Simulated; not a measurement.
# Cs2MoCl6, a composed functional: a self-consistent calculation at fixed positions

Program: an electronic-structure code (development build), plane waves with its own PAW datasets. The cell matches entry 8102884 of the Crystallography Open Database, at 0.999 times its volume per atom.

## Input

Lengths are in Å, energies in eV and positions fractional. Keys for the starting density, mixing and convergence are left out.

```yaml
crystal:
  lattice:
    - [0.0, 5.10480082, 5.10480082]
    - [5.10480082, 0.0, 5.10480082]
    - [5.10480082, 5.10480082, 0.0]
  atoms:
    - { symbol: Cs, position: [0.25, 0.25, 0.25] }
    - { symbol: Cs, position: [0.75, 0.75, 0.75] }
    - { symbol: Mo, position: [0.0, 0.0, 0.0] }
    - { symbol: Cl, position: [0.2306, 0.7694, 0.2306] }
    - { symbol: Cl, position: [0.2306, 0.7694, 0.7694] }
    - { symbol: Cl, position: [0.7694, 0.2306, 0.7694] }
    - { symbol: Cl, position: [0.7694, 0.2306, 0.2306] }
    - { symbol: Cl, position: [0.2306, 0.2306, 0.7694] }
    - { symbol: Cl, position: [0.7694, 0.7694, 0.2306] }
kpoints:
  mp_grid: { grid: [3, 3, 3], shift: [0.0, 0.0, 0.0] }
magnetization:
  spin_polarized: false
scf:
  occupations: { method: fermi_dirac }
  lower_state_search: "off"
hamiltonian:
  pseudopotentials: { kind: paw }
  xc: { exchange: rpbe, correlation: pbe }
basis:
  ecutwfc: 420
```

## Result

- Free energy: -22835.8070 eV per cell, -2537.3119 eV per atom (its zero depends on the PAW datasets)
- Energy extrapolated to zero smearing: -22835.6401 eV per cell
- Valence electrons: 74
- k-points at the start of the run: 4
- Spin: not polarised

Electrons near each atom are the smooth valence density's integral over a sphere (radii in Å: Cs 1.40, Mo 1.40, Cl 1.28). The spheres may overlap, only waves up to 11 Å⁻¹ are summed, and the values aren't ionic charges.

| Atom | Electrons |
|---|---|
| Cs 1 | 6.71 |
| Cs 2 | 6.71 |
| Mo 3 | 12.72 |
| Cl 4 | 6.28 |
| Cl 5 | 6.28 |
| Cl 6 | 6.28 |
| Cl 7 | 6.28 |
| Cl 8 | 6.28 |
| Cl 9 | 6.28 |

Long-wave Fourier components of the smooth valence density, as its integral over the cell times exp(-iG·r), in electrons:

| h k l | d, Å | Re | Im |
|---|---|---|---|
| 0 0 1 | 5.894 | 15.9 | 0.00 |
| 0 1 0 | 5.894 | 15.9 | 0.00 |
| 1 0 0 | 5.894 | 15.9 | 0.00 |
| 1 1 1 | 5.894 | 15.9 | 0.00 |
| 0 1 1 | 5.105 | 10.6 | 0.00 |
| 1 0 1 | 5.105 | 10.6 | 0.00 |
| 1 1 0 | 5.105 | 10.6 | 0.00 |
| 0 1 -1 | 3.610 | 8.86 | 0.00 |
| 1 0 -1 | 3.610 | 8.86 | 0.00 |
| 1 1 2 | 3.610 | 8.86 | 0.00 |
| 1 2 1 | 3.610 | 8.86 | 0.00 |
| 1 -1 0 | 3.610 | 8.86 | 0.00 |
| 2 1 1 | 3.610 | 8.86 | 0.00 |
| 0 1 2 | 3.078 | 6.92 | 0.00 |

This state isn't known to be the ground state.
